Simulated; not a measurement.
# O4Ru2, a composed functional: a self-consistent calculation at fixed positions

Program: an electronic-structure code (development build), plane waves with its own PAW datasets. The system is an isolated atom, molecule or cluster in a periodic box.

## Input

Lengths are in Å, energies in eV and positions fractional. Keys for the starting density, mixing and convergence are left out.

```yaml
crystal:
  lattice:
    - [10.013176, 0.0, 0.0]
    - [0.0, 10.432195, 0.0]
    - [0.0, 0.0, 10.71277]
  atoms:
    - { symbol: O, position: [0.618935039, 0.524060809, 0.44305601] }
    - { symbol: Ru, position: [0.473432504, 0.640923953, 0.498210771] }
    - { symbol: O, position: [0.570169935, 0.648229437, 0.657442538] }
    - { symbol: Ru, position: [0.525232471, 0.351770563, 0.489451451] }
    - { symbol: O, position: [0.633508956, 0.361438848, 0.641602896] }
    - { symbol: O, position: [0.366491044, 0.629824976, 0.342557462] }
kpoints:
  mp_grid: { grid: [1, 1, 1], shift: [0, 0, 0] }
magnetization:
  spin_polarized: false
scf:
  occupations: { method: fermi_dirac, width: 0.0327 }
hamiltonian:
  pseudopotentials: { kind: paw }
  xc: { exchange: pbe, correlation: pbe, exx: { coeff: 0.105 } }
basis:
  ecutwfc: 420
```

## Result

- Free energy: -14010.6518 eV per cell, -2335.1086 eV per atom (its zero depends on the PAW datasets)
- Valence electrons: 56
- k-points at the start of the run: 1
- Spin: not polarised

Electrons near each atom are the smooth valence density's integral over a sphere (radii in Å: O 0.95, Ru 1.40). The spheres may overlap, only waves up to 11 Å⁻¹ are summed, and the values aren't ionic charges.

| Atom | Electrons |
|---|---|
| O 1 | 5.44 |
| Ru 2 | 14.93 |
| O 3 | 5.35 |
| Ru 4 | 14.69 |
| O 5 | 5.32 |
| O 6 | 5.36 |

Long-wave Fourier components of the smooth valence density, as its integral over the cell times exp(-iG·r), in electrons:

| h k l | d, Å | Re | Im |
|---|---|---|---|
| 0 0 1 | 10.713 | -45.7 | 1.45 |
| 0 1 0 | 10.432 | -36.0 | 5.21 |
| 1 0 0 | 10.013 | -47.0 | 6.60 |
| 0 1 1 | 7.474 | 32.4 | -2.38 |
| 0 1 -1 | 7.474 | 26.6 | -2.74 |
| 1 0 1 | 7.315 | 31.7 | -7.05 |
| 1 0 -1 | 7.315 | 46.9 | -3.73 |
| 1 1 0 | 7.224 | 37.3 | -9.41 |
| 1 -1 0 | 7.224 | 22.3 | -0.63 |
| 1 1 1 | 5.989 | -27.1 | 5.01 |
| 1 1 -1 | 5.989 | -34.1 | 7.90 |
| 1 -1 1 | 5.989 | -14.3 | 4.09 |
| 1 -1 -1 | 5.989 | -24.5 | 0.17 |
| 0 0 2 | 5.356 | 24.6 | 0.22 |

A later search on this cell and these settings reached a state 13 meV per atom lower, so the state above isn't the ground state.
